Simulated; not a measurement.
# Cr3AlB4, r2SCAN with spin-orbit coupling: a self-consistent calculation at fixed positions

Program: an electronic-structure code (development build), plane waves with its own PAW datasets. The cell matches entry 1540346 of the Crystallography Open Database, at 1.000 times its volume per atom.

## Input

Lengths are in Å, energies in eV and positions fractional. Keys for the starting density, mixing and convergence are left out.

```yaml
crystal:
  lattice:
    - [2.979906, 0.0, 0.0]
    - [0.0, 8.009748, 0.0]
    - [0.0, 0.0, 2.959907]
  atoms:
    - { symbol: Cr, position: [0.0, 0.312, 0.0], spin: 3, spin_axis: [0.0, 0.0, 1.0] }
    - { symbol: Cr, position: [0.0, 0.688, 0.0], spin: -3, spin_axis: [0.0, 0.0, 1.0] }
    - { symbol: Al, position: [0.5, 0.5, 0.5] }
    - { symbol: B, position: [0.5, 0.212, 0.5] }
    - { symbol: B, position: [0.5, 0.788, 0.5] }
    - { symbol: B, position: [0.0, 0.106, 0.5] }
    - { symbol: B, position: [0.0, 0.894, 0.5] }
    - { symbol: Cr, position: [0.5, 0.0, 0.0], spin: 3, spin_axis: [0.0, 0.0, 1.0] }
kpoints:
  mp_grid: { grid: [6, 3, 6], shift: [0.0, 0.5, 0.5] }
magnetization:
  noncollinear: true
  spin_orbit: true
scf:
  occupations: { method: fermi_dirac, width: 0.0128 }
hamiltonian:
  pseudopotentials: { kind: paw_fr }
  xc: r2scan
basis:
  ecutwfc: 500
```

## Result

- Free energy: -11314.1182 eV per cell, -1414.2648 eV per atom (its zero depends on the PAW datasets)
- Energy extrapolated to zero smearing: -11314.1174 eV per cell
- Valence electrons: 57
- k-points at the start of the run: 36
- Spin: spinor wavefunctions
- Total spin moment of the cell: about (0.0, 0.0, 1.4) μB

Electrons near each atom are the smooth valence density's integral over a sphere (radii in Å: Cr 1.40, Al 1.40, B 1.15). The spheres may overlap, only waves up to 11 Å⁻¹ are summed, and the values aren't ionic charges. The spin moments are the program's own, under a smooth weight round each atom that overlaps its neighbours', so an atom can show some of a neighbour's spin and they needn't add up to the total.

| Atom | Electrons | Spin moment (x, y, z), μB |
|---|---|---|
| Cr 1 | 13.99 | 0.00, 0.00, 0.73 |
| Cr 2 | 13.98 | 0.00, 0.00, -0.85 |
| Al 3 | 2.69 | 0.00, 0.00, -0.01 |
| B 4 | 3.42 | 0.00, 0.00, 0.00 |
| B 5 | 3.42 | 0.00, 0.00, 0.01 |
| B 6 | 3.64 | 0.00, 0.00, 0.03 |
| B 7 | 3.64 | 0.00, 0.00, 0.02 |
| Cr 8 | 14.19 | 0.00, 0.00, 1.52 |

Long-wave Fourier components of the smooth valence density, as its integral over the cell times exp(-iG·r), in electrons:

| h k l | d, Å | Re | Im |
|---|---|---|---|
| 0 1 0 | 8.010 | 6.20 | 0.00 |
| 0 2 0 | 4.005 | -5.99 | 0.00 |
| 1 0 0 | 2.980 | 8.91 | 0.00 |
| 0 0 1 | 2.960 | 22.0 | 0.00 |
| 1 1 0 | 2.793 | -14.0 | 0.01 |
| 1 -1 0 | 2.793 | -14.0 | -0.01 |
| 0 1 1 | 2.776 | -0.06 | -0.01 |
| 0 1 -1 | 2.776 | -0.06 | -0.01 |
| 0 3 0 | 2.670 | 21.8 | -0.01 |
| 1 2 0 | 2.391 | -17.1 | 0.00 |
| 1 -2 0 | 2.391 | -17.1 | 0.00 |
| 0 2 1 | 2.380 | -2.20 | 0.00 |
| 0 2 -1 | 2.380 | -2.20 | 0.00 |
| 1 0 1 | 2.100 | 6.74 | 0.00 |

A later search on this cell and these settings reached a lower state, so the state above isn't the ground state.
